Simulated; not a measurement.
# P2Fe2Se6, a composed functional: a self-consistent calculation at fixed positions

Program: an electronic-structure code (development build), plane waves with its own PAW datasets. The cell is a known structure type with other elements put in, then strained and with its atoms displaced. It was generated, and needn't be a real material.

## Input

Lengths are in Å, energies in eV and positions fractional. Keys for the starting density, mixing and convergence are left out.

```yaml
crystal:
  lattice:
    - [6.359896, 0.09187, 0.063269]
    - [3.100371, -5.326086, 0.016987]
    - [2.077282, 0.012568, -6.731671]
  atoms:
    - { symbol: P, position: [0.077747, 0.000246, 0.816687] }
    - { symbol: P, position: [0.938842, 0.004128, 0.166168] }
    - { symbol: Fe, position: [0.329684, 0.33153, 0.996794] }
    - { symbol: Fe, position: [0.675696, 0.653998, 0.002169] }
    - { symbol: Se, position: [0.754871, 0.992677, 0.755341] }
    - { symbol: Se, position: [0.253888, 0.981235, 0.243703] }
    - { symbol: Se, position: [0.422381, 0.657779, 0.747537] }
    - { symbol: Se, position: [0.924919, 0.676026, 0.238788] }
    - { symbol: Se, position: [0.588651, 0.337794, 0.24957] }
    - { symbol: Se, position: [0.07981, 0.32645, 0.756449] }
kpoints:
  mp_grid: { grid: [4, 4, 3], shift: [0.5, 0.0, 0.5] }
magnetization:
  spin_polarized: false
scf:
  occupations: { method: cold, width: 0.0109 }
  lower_state_search: "off"
hamiltonian:
  pseudopotentials: { kind: paw }
  xc:
    exchange: { pbe: { weight: 1.0, kappa: 0.558, mu: 0.2107 } }
    correlation: pbesol
basis:
  ecutwfc: 420
```

## Result

- Free energy: -43261.6124 eV per cell, -4326.1612 eV per atom (its zero depends on the PAW datasets)
- Energy extrapolated to zero smearing: -43261.6126 eV per cell
- Valence electrons: 138
- k-points at the start of the run: 24
- Spin: not polarised

Electrons near each atom are the smooth valence density's integral over a sphere (radii in Å: P 1.39, Fe 1.40, Se 1.40). The spheres may overlap, only waves up to 11 Å⁻¹ are summed, and the values aren't ionic charges.

| Atom | Electrons |
|---|---|
| P 1 | 5.34 |
| P 2 | 5.34 |
| Fe 3 | 15.23 |
| Fe 4 | 15.31 |
| Se 5 | 15.01 |
| Se 6 | 15.08 |
| Se 7 | 15.07 |
| Se 8 | 15.20 |
| Se 9 | 15.07 |
| Se 10 | 15.27 |

Long-wave Fourier components of the smooth valence density, as its integral over the cell times exp(-iG·r), in electrons:

| h k l | d, Å | Re | Im |
|---|---|---|---|
| 0 0 1 | 6.752 | 35.8 | 0.31 |
| 0 1 0 | 5.370 | -7.85 | 1.40 |
| 1 0 0 | 5.369 | -6.28 | 0.37 |
| 1 1 0 | 5.234 | -5.07 | -0.74 |
| 1 0 1 | 4.828 | -6.78 | 0.48 |
| 1 1 1 | 4.744 | -9.55 | -2.31 |
| 0 1 1 | 4.213 | -8.62 | -0.73 |
| 0 1 -1 | 4.193 | -13.4 | -0.14 |
| 1 0 -1 | 3.770 | -9.84 | 0.32 |
| 1 1 -1 | 3.715 | -14.3 | 1.80 |
| 0 0 2 | 3.376 | -47.4 | -1.35 |
| 1 0 2 | 3.245 | -12.0 | -0.47 |
| 1 1 2 | 3.224 | -16.2 | -0.43 |
| 2 1 1 | 3.132 | 27.9 | -0.03 |

This state isn't known to be the ground state.
